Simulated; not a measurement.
# Cu4Zr4Se8, PBE: a self-consistent calculation at fixed positions

Program: an electronic-structure code (development build), plane waves with its own PAW datasets. The cell is a known structure type with other elements put in, then strained and with its atoms displaced. It was generated, and needn't be a real material.

## Input

Lengths are in Å, energies in eV and positions fractional. Keys for the starting density, mixing and convergence are left out.

```yaml
crystal:
  lattice:
    - [6.489444, -0.018252, 0.114196]
    - [-0.020326, 7.331508, -0.121577]
    - [-0.739528, -0.11283, 7.160011]
  atoms:
    - { symbol: Cu, position: [0.072827, 0.648451, 0.050797] }
    - { symbol: Cu, position: [0.946056, 0.156543, 0.468372] }
    - { symbol: Cu, position: [0.92096, 0.340599, 0.955666] }
    - { symbol: Cu, position: [0.076604, 0.8531, 0.545803] }
    - { symbol: Zr, position: [0.331976, 0.034362, 0.176546] }
    - { symbol: Zr, position: [0.674224, 0.577169, 0.284042] }
    - { symbol: Zr, position: [0.687527, 0.933961, 0.793516] }
    - { symbol: Zr, position: [0.286486, 0.455724, 0.711076] }
    - { symbol: Se, position: [0.144342, 0.361215, 0.289022] }
    - { symbol: Se, position: [0.90053, 0.863068, 0.197537] }
    - { symbol: Se, position: [0.889646, 0.601174, 0.725845] }
    - { symbol: Se, position: [0.075683, 0.122546, 0.781875] }
    - { symbol: Se, position: [0.580728, 0.282869, 0.997185] }
    - { symbol: Se, position: [0.465166, 0.7948, 0.472367] }
    - { symbol: Se, position: [0.369379, 0.750188, 0.985169] }
    - { symbol: Se, position: [0.59776, 0.21838, 0.51313] }
kpoints:
  mp_grid: { grid: [3, 3, 3], shift: [0.5, 0.0, 0.5] }
magnetization:
  spin_polarized: false
scf:
  occupations: { method: fermi_dirac, width: 0.1351 }
  lower_state_search: "off"
hamiltonian:
  pseudopotentials: { kind: paw }
  xc: pbe
basis:
  ecutwfc: 420
```

## Result

- Free energy: -86997.5579 eV per cell, -5437.3474 eV per atom (its zero depends on the PAW datasets)
- Energy extrapolated to zero smearing: -86997.2267 eV per cell
- Valence electrons: 252
- k-points at the start of the run: 14
- Spin: not polarised

Electrons near each atom are the smooth valence density's integral over a sphere (radii in Å: Cu 1.40, Zr 1.40, Se 1.40). The spheres may overlap, only waves up to 11 Å⁻¹ are summed, and the values aren't ionic charges.

| Atom | Electrons |
|---|---|
| Cu 1 | 18.98 |
| Cu 2 | 18.67 |
| Cu 3 | 18.75 |
| Cu 4 | 18.38 |
| Zr 5 | 9.90 |
| Zr 6 | 9.87 |
| Zr 7 | 9.79 |
| Zr 8 | 9.75 |
| Se 9 | 15.00 |
| Se 10 | 15.16 |
| Se 11 | 15.08 |
| Se 12 | 15.21 |
| Se 13 | 15.12 |
| Se 14 | 15.13 |
| Se 15 | 15.37 |
| Se 16 | 15.02 |

Long-wave Fourier components of the smooth valence density, as its integral over the cell times exp(-iG·r), in electrons:

| h k l | d, Å | Re | Im |
|---|---|---|---|
| 0 1 0 | 7.329 | 3.77 | 0.93 |
| 0 0 1 | 7.169 | 4.25 | 2.54 |
| 1 0 0 | 6.467 | 44.8 | -0.66 |
| 0 1 -1 | 5.210 | -34.8 | 3.89 |
| 0 1 1 | 5.043 | -22.4 | 2.87 |
| 1 0 -1 | 5.020 | 8.36 | -10.9 |
| 1 -1 0 | 4.870 | -18.6 | 2.91 |
| 1 1 0 | 4.828 | 13.7 | -3.36 |
| 1 0 1 | 4.610 | -3.09 | 3.20 |
| 1 1 -1 | 4.173 | -17.5 | -0.78 |
| 1 -1 -1 | 4.111 | -26.9 | -2.99 |
| 1 -1 1 | 3.951 | -30.0 | -14.3 |
| 1 1 1 | 3.855 | -11.6 | 10.1 |
| 0 2 0 | 3.664 | -45.2 | 6.98 |

This state isn't known to be the ground state.
